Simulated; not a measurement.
# CuCd2P2O8, r2SCAN +U: a self-consistent calculation at fixed positions

Program: an electronic-structure code (development build), plane waves with its own PAW datasets. The cell is a slab in vacuum. It was generated, and needn't be a real material.

## Input

Lengths are in Å, energies in eV and positions fractional. Keys for the starting density, mixing and convergence are left out.

```yaml
crystal:
  lattice:
    - [5.081011, 0.0, 0.0]
    - [0.366783, -6.669798, 0.0]
    - [0.0, 0.0, 17.173209]
  atoms:
    - { symbol: Cu, position: [0.039776, 0.024878, 0.019792] }
    - { symbol: Cd, position: [0.415061, 0.421026, 0.115441] }
    - { symbol: Cd, position: [0.040073, 0.844273, 0.244218] }
    - { symbol: P, position: [0.536797, 0.857981, 0.117947] }
    - { symbol: P, position: [0.971459, 0.326984, 0.226979] }
    - { symbol: O, position: [0.010016, 0.436965, 0.140418] }
    - { symbol: O, position: [0.492782, 0.827361, 0.211078] }
    - { symbol: O, position: [0.615323, 0.2838, 0.229282] }
    - { symbol: O, position: [0.883716, 0.924758, 0.116675] }
    - { symbol: O, position: [0.350104, 0.041187, 0.091244] }
    - { symbol: O, position: [0.067943, 0.15744, 0.256923] }
    - { symbol: O, position: [0.447411, 0.71007, 0.064321] }
    - { symbol: O, position: [0.996879, 0.533157, 0.283514] }
kpoints:
  mp_grid: { grid: [4, 3, 1], shift: [0.0, 0.5, 0.0] }
magnetization:
  spin_polarized: false
scf:
  occupations: { method: fermi_dirac, width: 0.0443 }
  lower_state_search: "off"
hamiltonian:
  pseudopotentials: { kind: paw }
  xc: r2scan
  hubbard:
    projectors: all-electron-ortho-atomic
    sites: [{ species: Cu, l: d, u_eff: 1.8 }]
basis:
  ecutwfc: 500
```

## Result

- Free energy: -29227.7305 eV per cell, -2248.2870 eV per atom (its zero depends on the PAW datasets)
- Energy extrapolated to zero smearing: -29227.6888 eV per cell
- Valence electrons: 117
- k-points at the start of the run: 7
- Spin: not polarised

Electrons near each atom are the smooth valence density's integral over a sphere (radii in Å: Cu 1.40, Cd 1.40, P 1.39, O 0.95). The spheres may overlap, only waves up to 11 Å⁻¹ are summed, and the values aren't ionic charges.

| Atom | Electrons |
|---|---|
| Cu 1 | 18.25 |
| Cd 2 | 18.64 |
| Cd 3 | 18.53 |
| P 4 | 8.60 |
| P 5 | 8.70 |
| O 6 | 5.75 |
| O 7 | 5.74 |
| O 8 | 5.51 |
| O 9 | 5.63 |
| O 10 | 5.85 |
| O 11 | 6.16 |
| O 12 | 6.00 |
| O 13 | 5.67 |

Eigenvalues of the Hubbard occupation matrices (for one spin):

- Cu 1 3d: 0.91 0.98 1.00 1.00 1.00

Long-wave Fourier components of the smooth valence density, as the integral over the cell of the density times exp(-iG·r), in electrons:

| h k l | d, Å | Re | Im |
|---|---|---|---|
| 0 0 1 | 17.173 | 57.6 | -80.9 |
| 0 0 2 | 8.587 | -18.7 | -52.5 |
| 0 1 0 | 6.670 | 15.1 | 3.60 |
| 0 1 1 | 6.217 | 17.2 | -4.20 |
| 0 1 -1 | 6.217 | 8.02 | 0.44 |
| 0 0 3 | 5.724 | -8.25 | -1.72 |
| 0 1 2 | 5.267 | 8.10 | -4.70 |
| 0 1 -2 | 5.267 | 12.3 | -7.92 |
| 1 0 0 | 5.073 | 20.1 | -17.4 |
| 1 0 1 | 4.865 | -8.95 | -26.1 |
| 1 0 -1 | 4.865 | 9.12 | 1.19 |
| 1 0 2 | 4.368 | -20.7 | 8.92 |
| 1 0 -2 | 4.368 | -1.28 | -18.8 |
| 0 1 3 | 4.344 | 10.5 | 7.89 |

This state isn't known to be the ground state.
